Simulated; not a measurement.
# Ti2As2Te2, a composed functional: a self-consistent calculation at fixed positions

Program: an electronic-structure code (development build), plane waves with its own PAW datasets. The cell is strained, with displaced atoms. It was generated, and needn't be a real material.

## Input

Lengths are in Å, energies in eV and positions fractional. Keys for the starting density, mixing and convergence are left out.

```yaml
crystal:
  lattice:
    - [-0.009922, 5.234495, -0.004722]
    - [3.584968, -0.006754, -0.008896]
    - [1.80345, 2.619626, -6.388903]
  atoms:
    - { symbol: Ti, position: [0.121251, 0.61472, 0.756344] }
    - { symbol: Ti, position: [0.857217, 0.403424, 0.244224] }
    - { symbol: As, position: [0.250518, 0.992718, 0.004441] }
    - { symbol: As, position: [0.752393, 0.020085, 0.992915] }
    - { symbol: Te, position: [0.290129, 0.290137, 0.418988] }
    - { symbol: Te, position: [0.740781, 0.728872, 0.567472] }
kpoints:
  mp_grid: { grid: [2, 3, 2], shift: [0, 0, 0] }
magnetization:
  spin_polarized: false
scf:
  occupations: { method: fermi_dirac }
hamiltonian:
  pseudopotentials: { kind: paw }
  xc: { exchange: pbesol, correlation: pbesol, exx: { coeff: 0.164 } }
basis:
  ecutwfc: 420
```

## Result

The hybrid ran on the mesh above. Its free energy and density were then corrected to a 4×5×3 mesh, by adding the change that a PBEsol run showed between the two meshes.

- Free energy: -28441.5086 eV per cell, -4740.2514 eV per atom (its zero depends on the PAW datasets)
- Valence electrons: 86
- k-points at the start of the run: 8
- Spin: not polarised

Electrons near each atom are the smooth valence density's integral over a sphere (radii in Å: Ti 1.40, As 1.40, Te 1.40). The spheres may overlap, only waves up to 11 Å⁻¹ are summed, and the values aren't ionic charges.

| Atom | Electrons |
|---|---|
| Ti 1 | 10.91 |
| Ti 2 | 10.95 |
| As 3 | 14.13 |
| As 4 | 14.18 |
| Te 5 | 14.22 |
| Te 6 | 14.23 |

Long-wave Fourier components of the smooth valence density, as its integral over the cell times exp(-iG·r), in electrons:

| h k l | d, Å | Re | Im |
|---|---|---|---|
| 0 0 1 | 6.382 | 2.96 | -0.83 |
| 1 0 1 | 4.846 | 6.15 | 1.37 |
| 1 0 0 | 4.840 | 9.22 | 1.26 |
| 0 1 1 | 3.456 | 5.76 | 0.02 |
| 0 1 0 | 3.447 | 5.05 | 0.09 |
| 1 0 2 | 3.304 | 3.25 | -0.80 |
| 1 0 -1 | 3.299 | 1.56 | -2.44 |
| 0 0 2 | 3.191 | 17.4 | 1.40 |
| 1 -1 0 | 2.963 | 2.95 | -2.52 |
| 1 1 1 | 2.953 | 5.12 | -2.28 |
| 0 1 2 | 2.748 | 40.4 | -0.76 |
| 0 1 -1 | 2.735 | 36.9 | -2.41 |
| 1 -1 -1 | 2.691 | -14.5 | 1.43 |
| 1 1 2 | 2.685 | -13.6 | 1.02 |

This state isn't known to be the ground state.
